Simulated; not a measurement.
# CaZrO3, r2SCAN: a self-consistent calculation at fixed positions

Program: an electronic-structure code (development build), plane waves with its own PAW datasets. The cell is strained, with displaced atoms. It was generated, and needn't be a real material.

## Input

Lengths are in Å, energies in eV and positions fractional. Keys for the starting density, mixing and convergence are left out.

```yaml
crystal:
  lattice:
    - [4.049216, -0.020063, 0.026463]
    - [-0.020063, 3.981142, -0.006118]
    - [0.026463, -0.006118, 4.020125]
  atoms:
    - { symbol: Ca, position: [0.934963, 0.019944, 0.045985] }
    - { symbol: Zr, position: [0.479452, 0.518821, 0.479332] }
    - { symbol: O, position: [0.534489, 0.484292, 0.018395] }
    - { symbol: O, position: [0.035124, 0.531471, 0.539617] }
    - { symbol: O, position: [0.539824, 0.000639, 0.472825] }
kpoints:
  mp_grid: { grid: [5, 5, 5], shift: [0.0, 0.5, 0.0] }
magnetization:
  spin_polarized: false
scf:
  occupations: { method: cold, width: 0.0691 }
  lower_state_search: "off"
hamiltonian:
  pseudopotentials: { kind: paw }
  xc: r2scan
basis:
  ecutwfc: 500
```

## Result

- Free energy: -7730.8832 eV per cell, -1546.1766 eV per atom (its zero depends on the PAW datasets)
- Energy extrapolated to zero smearing: -7730.8832 eV per cell
- Valence electrons: 40
- k-points at the start of the run: 63
- Spin: not polarised

Electrons near each atom are the smooth valence density's integral over a sphere (radii in Å: Ca 1.40, Zr 1.40, O 0.95). The spheres may overlap, only waves up to 11 Å⁻¹ are summed, and the values aren't ionic charges.

| Atom | Electrons |
|---|---|
| Ca 1 | 8.37 |
| Zr 2 | 11.32 |
| O 3 | 5.86 |
| O 4 | 5.86 |
| O 5 | 5.86 |

Long-wave Fourier components of the smooth valence density, as the integral over the cell of the density times exp(-iG·r), in electrons:

| h k l | d, Å | Re | Im |
|---|---|---|---|
| 1 0 0 | 4.049 | -6.55 | 3.08 |
| 0 0 1 | 4.020 | -6.19 | -3.18 |
| 0 1 0 | 3.981 | -6.00 | 0.55 |
| 1 0 1 | 2.872 | 7.07 | 5.28 |
| 1 -1 0 | 2.853 | 5.48 | 3.95 |
| 1 0 -1 | 2.834 | 4.80 | 1.95 |
| 0 1 -1 | 2.833 | 6.34 | -0.45 |
| 1 1 0 | 2.825 | 6.70 | 3.97 |
| 0 1 1 | 2.824 | 5.57 | -4.66 |
| 1 -1 1 | 2.339 | 11.0 | -3.38 |
| 1 1 1 | 2.319 | 10.4 | -4.08 |
| 1 -1 -1 | 2.314 | 9.38 | 1.28 |
| 1 1 -1 | 2.304 | 10.1 | 0.69 |
| 2 0 0 | 2.024 | 14.1 | -0.72 |

This state isn't known to be the ground state.
